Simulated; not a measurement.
# ZnBi2Te4, a composed functional: a self-consistent calculation at fixed positions

Program: an electronic-structure code (development build), plane waves with its own PAW datasets. The cell is a known structure type with other elements put in, then strained and with its atoms displaced. It was generated, and needn't be a real material.

## Input

Lengths are in Å, energies in eV and positions fractional. Keys for the starting density, mixing and convergence are left out.

```yaml
crystal:
  lattice:
    - [2.170637, 3.835889, -0.048775]
    - [-2.190406, 3.847302, -0.049476]
    - [0.008797, -2.73956, 13.893223]
  atoms:
    - { symbol: Zn, position: [0.047506, 0.984989, 0.997786] }
    - { symbol: Bi, position: [0.427206, 0.421147, 0.274828] }
    - { symbol: Bi, position: [0.611399, 0.596754, 0.730965] }
    - { symbol: Te, position: [0.127419, 0.117637, 0.378392] }
    - { symbol: Te, position: [0.880776, 0.881761, 0.612673] }
    - { symbol: Te, position: [0.313457, 0.273822, 0.880143] }
    - { symbol: Te, position: [0.657603, 0.686961, 0.136579] }
kpoints:
  mp_grid: { grid: [5, 5, 2], shift: [0.5, 0.0, 0.5] }
magnetization:
  spin_polarized: false
scf:
  occupations: { method: fermi_dirac }
  lower_state_search: "off"
hamiltonian:
  pseudopotentials: { kind: paw }
  xc: { exchange: r2scan, correlation: pbe }
basis:
  ecutwfc: 500
```

## Result

- Free energy: -56122.3534 eV per cell, -8017.4791 eV per atom (its zero depends on the PAW datasets)
- Energy extrapolated to zero smearing: -56122.3517 eV per cell
- Valence electrons: 106
- k-points at the start of the run: 25
- Spin: not polarised

Electrons near each atom are the smooth valence density's integral over a sphere (radii in Å: Zn 1.40, Bi 1.40, Te 1.40). The spheres may overlap, only waves up to 11 Å⁻¹ are summed, and the values aren't ionic charges.

| Atom | Electrons |
|---|---|
| Zn 1 | 10.77 |
| Bi 2 | 12.73 |
| Bi 3 | 12.65 |
| Te 4 | 14.17 |
| Te 5 | 14.07 |
| Te 6 | 14.09 |
| Te 7 | 14.11 |

Long-wave Fourier components of the smooth valence density, as its integral over the cell times exp(-iG·r), in electrons:

| h k l | d, Å | Re | Im |
|---|---|---|---|
| 0 0 1 | 13.857 | 6.25 | -1.56 |
| 0 0 2 | 6.928 | -12.2 | 1.48 |
| 0 0 3 | 4.619 | 15.0 | 4.09 |
| 1 1 -1 | 3.833 | 4.94 | 0.12 |
| 0 1 0 | 3.781 | 3.42 | 1.04 |
| 1 0 0 | 3.764 | -1.57 | -2.22 |
| 1 1 0 | 3.760 | 2.65 | -6.81 |
| 0 1 -1 | 3.747 | 0.02 | -3.06 |
| 1 0 -1 | 3.731 | -1.20 | -7.11 |
| 1 1 -2 | 3.633 | -0.73 | 4.91 |
| 0 1 1 | 3.555 | -8.95 | 1.67 |
| 1 0 1 | 3.542 | -13.8 | -1.24 |
| 0 1 -2 | 3.474 | -11.1 | -3.54 |
| 0 0 4 | 3.464 | -16.8 | 1.49 |

This state isn't known to be the ground state.
